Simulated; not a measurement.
# Ce2C, PBE: a self-consistent calculation at fixed positions

Program: an electronic-structure code (development build), plane waves with its own PAW datasets. The cell is a known structure type with other elements put in, at an estimated volume, with no exact symmetry. It was generated, and needn't be a real material.

## Input

Lengths are in Å, energies in eV and positions fractional. Keys for the starting density, mixing and convergence are left out.

```yaml
crystal:
  lattice:
    - [-0.008543, 3.144068, 3.258972]
    - [3.187549, 0.023273, 3.227156]
    - [3.190887, 3.11559, 0.019935]
  atoms:
    - { symbol: Ce, position: [0.267146, 0.250659, 0.224813], spin: 0.71, spin_axis: [-0.17547, -0.20287, -0.96336] }
    - { symbol: Ce, position: [0.75071, 0.733361, 0.749422], spin: 0.71, spin_axis: [0.83367, 0.46622, -0.29601] }
    - { symbol: C, position: [0.996334, 0.016377, 0.983136] }
kpoints:
  mp_grid: { grid: [5, 5, 5], shift: [0.5, 0.5, 0.5] }
magnetization:
  noncollinear: true
  spin_orbit: false
scf:
  occupations: { method: cold, width: 0.199 }
hamiltonian:
  pseudopotentials: { kind: paw }
  xc: pbe
basis:
  ecutwfc: 420
```

## Result

The moments were held by a constraint that the input above leaves out: spin_locking {"lock_directions": true}.

- Free energy: -13401.8420 eV per cell, -4467.2807 eV per atom (its zero depends on the PAW datasets)
- Energy extrapolated to zero smearing: -13401.8289 eV per cell
- Valence electrons: 28
- k-points at the start of the run: 63
- Spin: spinor wavefunctions, with every site's spin moment under 0.01 μB

Electrons near each atom are the smooth valence density's integral over a sphere (radii in Å: Ce 1.40, C 1.06). The spheres may overlap, only waves up to 11 Å⁻¹ are summed, and the values aren't ionic charges.

| Atom | Electrons |
|---|---|
| Ce 1 | 9.53 |
| Ce 2 | 9.53 |
| C 3 | 3.51 |

Long-wave Fourier components of the smooth valence density, as its integral over the cell times exp(-iG·r), in electrons:

| h k l | d, Å | Re | Im |
|---|---|---|---|
| 1 0 0 | 3.699 | 2.24 | 0.11 |
| 1 1 1 | 3.686 | 3.24 | 0.10 |
| 0 0 1 | 3.655 | 3.81 | 0.38 |
| 0 1 0 | 3.650 | 2.17 | -0.33 |
| 1 1 0 | 3.233 | -7.63 | -0.16 |
| 0 1 1 | 3.193 | -7.41 | -1.33 |
| 1 0 1 | 3.118 | -7.17 | 0.10 |
| 1 0 -1 | 2.276 | 6.33 | -0.79 |
| 1 2 1 | 2.268 | 6.29 | 0.47 |
| 2 1 1 | 2.263 | 6.26 | 0.17 |
| 1 -1 0 | 2.233 | 5.97 | -0.29 |
| 1 1 2 | 2.229 | 5.93 | 0.90 |
| 0 1 -1 | 2.226 | 5.90 | -0.45 |
| 2 1 0 | 1.952 | 1.39 | -0.08 |

An open f shell has many self-consistent states, and a run often ends in a higher one.
